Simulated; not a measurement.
# Co3W3As3, PBE: a self-consistent calculation at fixed positions

Program: an electronic-structure code (development build), plane waves with its own PAW datasets. The cell is a known structure type with other elements put in, then strained and with its atoms displaced. It was generated, and needn't be a real material.

## Input

Lengths are in Å, energies in eV and positions fractional. Keys for the starting density, mixing and convergence are left out.

```yaml
crystal:
  lattice:
    - [6.080924, 0.089782, 0.119526]
    - [-2.962709, 5.56695, -0.080034]
    - [0.071574, -0.014016, 3.700837]
  atoms:
    - { symbol: Co, position: [0.265949, 0.982114, 0.988904], spin: -3.0 }
    - { symbol: Co, position: [0.757763, 0.745148, 0.014841], spin: -3.0 }
    - { symbol: Co, position: [0.001444, 0.25931, 0.993502], spin: -3.0 }
    - { symbol: W, position: [0.569009, 0.998104, 0.529438], spin: -1.0 }
    - { symbol: W, position: [0.421424, 0.422247, 0.470998], spin: 1.0 }
    - { symbol: W, position: [0.977569, 0.557742, 0.506787], spin: -1.0 }
    - { symbol: As, position: [0.006204, 0.025822, 0.511156], spin: 0.0 }
    - { symbol: As, position: [0.338838, 0.667419, 0.035133], spin: 0.0 }
    - { symbol: As, position: [0.631068, 0.313396, 0.979933], spin: 0.0 }
kpoints:
  mp_grid: { grid: [4, 3, 5], shift: [0.0, 0.0, 0.5] }
magnetization:
  spin_polarized: true
scf:
  occupations: { method: cold, width: 0.0145 }
hamiltonian:
  pseudopotentials: { kind: paw }
  xc: pbe
basis:
  ecutwfc: 420
```

## Result

- Free energy: -61099.1819 eV per cell, -6788.7980 eV per atom (its zero depends on the PAW datasets)
- Energy extrapolated to zero smearing: -61099.1819 eV per cell
- Valence electrons: 138
- k-points at the start of the run: 31
- Spin: collinear
- Total spin moment of the cell: about -1.8 μB

Electrons near each atom are the smooth valence density's integral over a sphere (radii in Å: Co 1.39, W 1.40, As 1.40). The spheres may overlap, only waves up to 11 Å⁻¹ are summed, and the values aren't ionic charges. The spin moments are the program's own, from other spheres that don't overlap.

| Atom | Electrons | Spin moment, μB |
|---|---|---|
| Co 1 | 17.26 | -0.49 |
| Co 2 | 16.93 | -0.47 |
| Co 3 | 17.08 | -0.38 |
| W 4 | 12.52 | -0.09 |
| W 5 | 12.58 | -0.07 |
| W 6 | 12.32 | -0.21 |
| As 7 | 14.56 | 0.00 |
| As 8 | 14.81 | 0.01 |
| As 9 | 14.93 | 0.00 |

Long-wave Fourier components of the smooth valence density, as its integral over the cell times exp(-iG·r), in electrons:

| h k l | d, Å | Re | Im |
|---|---|---|---|
| 0 1 0 | 5.610 | 5.99 | -2.25 |
| 1 0 0 | 5.408 | 2.85 | -1.08 |
| 1 -1 0 | 5.279 | 3.99 | -0.21 |
| 0 0 1 | 3.699 | 25.8 | 0.38 |
| 1 1 0 | 3.227 | 6.22 | -13.3 |
| 1 -2 0 | 3.145 | 3.27 | -11.3 |
| 0 1 -1 | 3.100 | -5.28 | -1.48 |
| 1 0 1 | 3.098 | -6.43 | 0.29 |
| 1 -1 1 | 3.085 | -0.94 | -5.16 |
| 0 1 1 | 3.076 | 2.92 | 7.68 |
| 2 -1 0 | 3.038 | 11.0 | 19.1 |
| 1 0 -1 | 3.010 | -2.39 | -3.03 |
| 1 -1 -1 | 2.977 | -6.63 | 1.03 |
| 0 2 0 | 2.805 | 0.70 | 0.25 |

This state isn't known to be the ground state.
